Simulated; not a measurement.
# Hg3Sc, a composed functional: a self-consistent calculation at fixed positions

Program: an electronic-structure code (development build), plane waves with its own PAW datasets. The cell is a known structure type with other elements put in, at an estimated volume. It was generated, and needn't be a real material.

## Input

Lengths are in Å, energies in eV and positions fractional. Keys for the starting density, mixing and convergence are left out.

```yaml
crystal:
  lattice:
    - [4.623794, 0.0, 0.0]
    - [0.0, 4.623794, 0.0]
    - [0.0, 0.0, 4.623794]
  atoms:
    - { symbol: Hg, position: [0.0, 0.5, 0.5] }
    - { symbol: Hg, position: [0.5, 0.0, 0.5] }
    - { symbol: Hg, position: [0.5, 0.5, 0.0] }
    - { symbol: Sc, position: [0.0, 0.0, 0.0] }
kpoints:
  mp_grid: { grid: [4, 4, 4], shift: [0.5, 0.5, 0.5] }
magnetization:
  spin_polarized: false
scf:
  occupations: { method: fermi_dirac }
  lower_state_search: "off"
hamiltonian:
  pseudopotentials: { kind: paw }
  xc: { exchange: rpw86, correlation: lyp }
basis:
  ecutwfc: 420
```

## Result

- Free energy: -43797.5304 eV per cell, -10949.3826 eV per atom (its zero depends on the PAW datasets)
- Energy extrapolated to zero smearing: -43797.4738 eV per cell
- Valence electrons: 71
- k-points at the start of the run: 4
- Spin: not polarised

Electrons near each atom are the smooth valence density's integral over a sphere (radii in Å: Hg 1.40, Sc 1.40). The spheres may overlap, only waves up to 11 Å⁻¹ are summed, and the values aren't ionic charges.

| Atom | Electrons |
|---|---|
| Hg 1 | 18.58 |
| Hg 2 | 18.58 |
| Hg 3 | 18.58 |
| Sc 4 | 9.33 |

Long-wave Fourier components of the smooth valence density, as the integral over the cell of the density times exp(-iG·r), in electrons:

| h k l | d, Å | Re | Im |
|---|---|---|---|
| 0 0 1 | 4.624 | -7.88 | 0.00 |
| 0 1 0 | 4.624 | -7.88 | 0.00 |
| 1 0 0 | 4.624 | -7.88 | 0.00 |
| 0 1 1 | 3.269 | -6.70 | 0.00 |
| 0 1 -1 | 3.269 | -6.70 | 0.00 |
| 1 0 1 | 3.269 | -6.70 | 0.00 |
| 1 0 -1 | 3.269 | -6.70 | 0.00 |
| 1 1 0 | 3.269 | -6.70 | 0.00 |
| 1 -1 0 | 3.269 | -6.70 | 0.00 |
| 1 1 1 | 2.670 | 39.3 | 0.00 |
| 1 1 -1 | 2.670 | 39.3 | 0.00 |
| 1 -1 1 | 2.670 | 39.3 | 0.00 |
| 1 -1 -1 | 2.670 | 39.3 | 0.00 |
| 0 0 2 | 2.312 | 33.4 | 0.00 |

This state isn't known to be the ground state.
